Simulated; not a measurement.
# F6PtMn, r2SCAN +U: a self-consistent calculation at fixed positions

Program: an electronic-structure code (development build), plane waves with its own PAW datasets. The cell is strained, with displaced atoms. It was generated, and needn't be a real material.

## Input

Lengths are in Å, energies in eV and positions fractional. Keys for the starting density, mixing and convergence are left out.

```yaml
crystal:
  lattice:
    - [5.096777, -0.043424, 0.023673]
    - [-2.585995, 4.426723, -0.011248]
    - [0.047131, -2.936037, 4.809785]
  atoms:
    - { symbol: F, position: [0.259935, 0.892887, 0.728325] }
    - { symbol: F, position: [0.873867, 0.101855, 0.767794] }
    - { symbol: F, position: [0.608493, 0.438463, 0.754082] }
    - { symbol: F, position: [0.761794, 0.089842, 0.23169] }
    - { symbol: F, position: [0.158641, 0.904485, 0.245897] }
    - { symbol: F, position: [0.305982, 0.4987, 0.268561] }
    - { symbol: Pt, position: [0.96965, 0.964929, 0.956237] }
    - { symbol: Mn, position: [0.489177, 0.988017, 0.50957], spin: -0.26 }
kpoints:
  mp_grid: { grid: [4, 5, 4], shift: [0.0, 0.5, 0.5] }
magnetization:
  spin_polarized: true
scf:
  occupations: { method: methfessel_paxton, width: 0.1014 }
hamiltonian:
  pseudopotentials: { kind: paw }
  xc: r2scan
  hubbard: { projectors: atomic, sites: [{ species: Mn, l: d, u_eff: 4.29 }] }
basis:
  ecutwfc: 500
```

## Result

- Free energy: -21294.5084 eV per cell, -2661.8136 eV per atom (its zero depends on the PAW datasets)
- Energy extrapolated to zero smearing: -21294.5084 eV per cell
- Valence electrons: 75
- k-points at the start of the run: 40
- Spin: collinear
- Total spin moment of the cell: about -5.0 μB

Electrons near each atom are the smooth valence density's integral over a sphere (radii in Å: F 0.96, Pt 1.40, Mn 1.40). The spheres may overlap, only waves up to 11 Å⁻¹ are summed, and the values aren't ionic charges. The spin moments are the program's own, from other spheres that don't overlap.

| Atom | Electrons | Spin moment, μB |
|---|---|---|
| F 1 | 6.85 | -0.02 |
| F 2 | 6.96 | -0.02 |
| F 3 | 6.79 | -0.03 |
| F 4 | 6.76 | -0.02 |
| F 5 | 6.74 | -0.01 |
| F 6 | 6.75 | 0.00 |
| Pt 7 | 17.64 | -0.23 |
| Mn 8 | 15.32 | -3.59 |

Eigenvalues of the Hubbard occupation matrices (spin up; spin down):

- Mn 8 3d: 0.06 0.07 0.09 0.16 0.22; 0.82 0.97 0.99 1.00 1.00

Long-wave Fourier components of the smooth valence density, as its integral over the cell times exp(-iG·r), in electrons:

| h k l | d, Å | Re | Im |
|---|---|---|---|
| 0 0 1 | 4.810 | 1.42 | 4.41 |
| 1 -1 0 | 4.238 | 0.21 | 0.81 |
| 0 1 -1 | 4.212 | 0.36 | -3.40 |
| 1 0 0 | 4.200 | 2.04 | -1.12 |
| 1 -1 1 | 3.797 | 32.3 | 3.80 |
| 0 1 0 | 3.760 | 31.5 | 1.66 |
| 1 0 -1 | 3.730 | 31.2 | 5.55 |
| 1 0 1 | 2.796 | 13.3 | 4.66 |
| 0 1 -2 | 2.790 | 11.0 | 3.23 |
| 1 -1 -1 | 2.790 | 11.8 | -2.17 |
| 1 -2 1 | 2.563 | 3.67 | 1.48 |
| 2 -1 0 | 2.548 | 7.55 | 6.57 |
| 1 1 -1 | 2.526 | 7.14 | 0.29 |
| 1 -1 2 | 2.429 | -2.75 | 6.79 |

This state isn't known to be the ground state.
